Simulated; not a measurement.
# HoB6, a composed functional: a self-consistent calculation at fixed positions

Program: an electronic-structure code (development build), plane waves with its own PAW datasets. The cell is a known structure type with other elements put in, at an estimated volume. It was generated, and needn't be a real material.

## Input

Lengths are in Å, energies in eV and positions fractional. Keys for the starting density, mixing and convergence are left out.

```yaml
crystal:
  lattice:
    - [4.09138977, 0.0, 0.0]
    - [0.0, 4.09138977, 0.0]
    - [0.0, 0.0, 4.09138977]
  atoms:
    - { symbol: Ho, position: [0.5, 0.5, 0.5] }
    - { symbol: B, position: [0.0, 0.0, 0.3009] }
    - { symbol: B, position: [0.0, 0.0, 0.6991] }
    - { symbol: B, position: [0.3009, 0.0, 0.0] }
    - { symbol: B, position: [0.6991, 0.0, 0.0] }
    - { symbol: B, position: [0.0, 0.3009, 0.0] }
    - { symbol: B, position: [0.0, 0.6991, 0.0] }
kpoints:
  mp_grid: { grid: [5, 5, 5], shift: [0.0, 0.0, 0.0] }
magnetization:
  spin_polarized: false
scf:
  occupations: { method: fermi_dirac }
  lower_state_search: "off"
hamiltonian:
  pseudopotentials: { kind: paw }
  xc:
    exchange: { pbe: { weight: 1.0, kappa: 1.21, mu: 0.156 } }
    correlation: lda
basis:
  ecutwfc: 420
```

## Result

- Free energy: -12267.6799 eV per cell, -1752.5257 eV per atom (its zero depends on the PAW datasets)
- Energy extrapolated to zero smearing: -12267.3375 eV per cell
- Valence electrons: 39
- k-points at the start of the run: 10
- Spin: not polarised

Electrons near each atom are the smooth valence density's integral over a sphere (radii in Å: Ho 1.40, B 1.15). The spheres may overlap, only waves up to 11 Å⁻¹ are summed, and the values aren't ionic charges.

| Atom | Electrons |
|---|---|
| Ho 1 | 18.90 |
| B 2 | 3.69 |
| B 3 | 3.69 |
| B 4 | 3.69 |
| B 5 | 3.69 |
| B 6 | 3.69 |
| B 7 | 3.69 |

Long-wave Fourier components of the smooth valence density, as its integral over the cell times exp(-iG·r), in electrons:

| h k l | d, Å | Re | Im |
|---|---|---|---|
| 0 0 1 | 4.091 | -9.24 | 0.00 |
| 0 1 0 | 4.091 | -9.24 | 0.00 |
| 1 0 0 | 4.091 | -9.24 | 0.00 |
| 0 1 1 | 2.893 | 14.3 | 0.00 |
| 0 1 -1 | 2.893 | 14.3 | 0.00 |
| 1 0 1 | 2.893 | 14.3 | 0.00 |
| 1 0 -1 | 2.893 | 14.3 | 0.00 |
| 1 1 0 | 2.893 | 14.3 | 0.00 |
| 1 -1 0 | 2.893 | 14.3 | 0.00 |
| 1 1 1 | 2.362 | -13.2 | 0.00 |
| 1 1 -1 | 2.362 | -13.2 | 0.00 |
| 1 -1 1 | 2.362 | -13.2 | 0.00 |
| 1 -1 -1 | 2.362 | -13.2 | 0.00 |
| 0 0 2 | 2.046 | 11.2 | 0.00 |

This state isn't known to be the ground state.
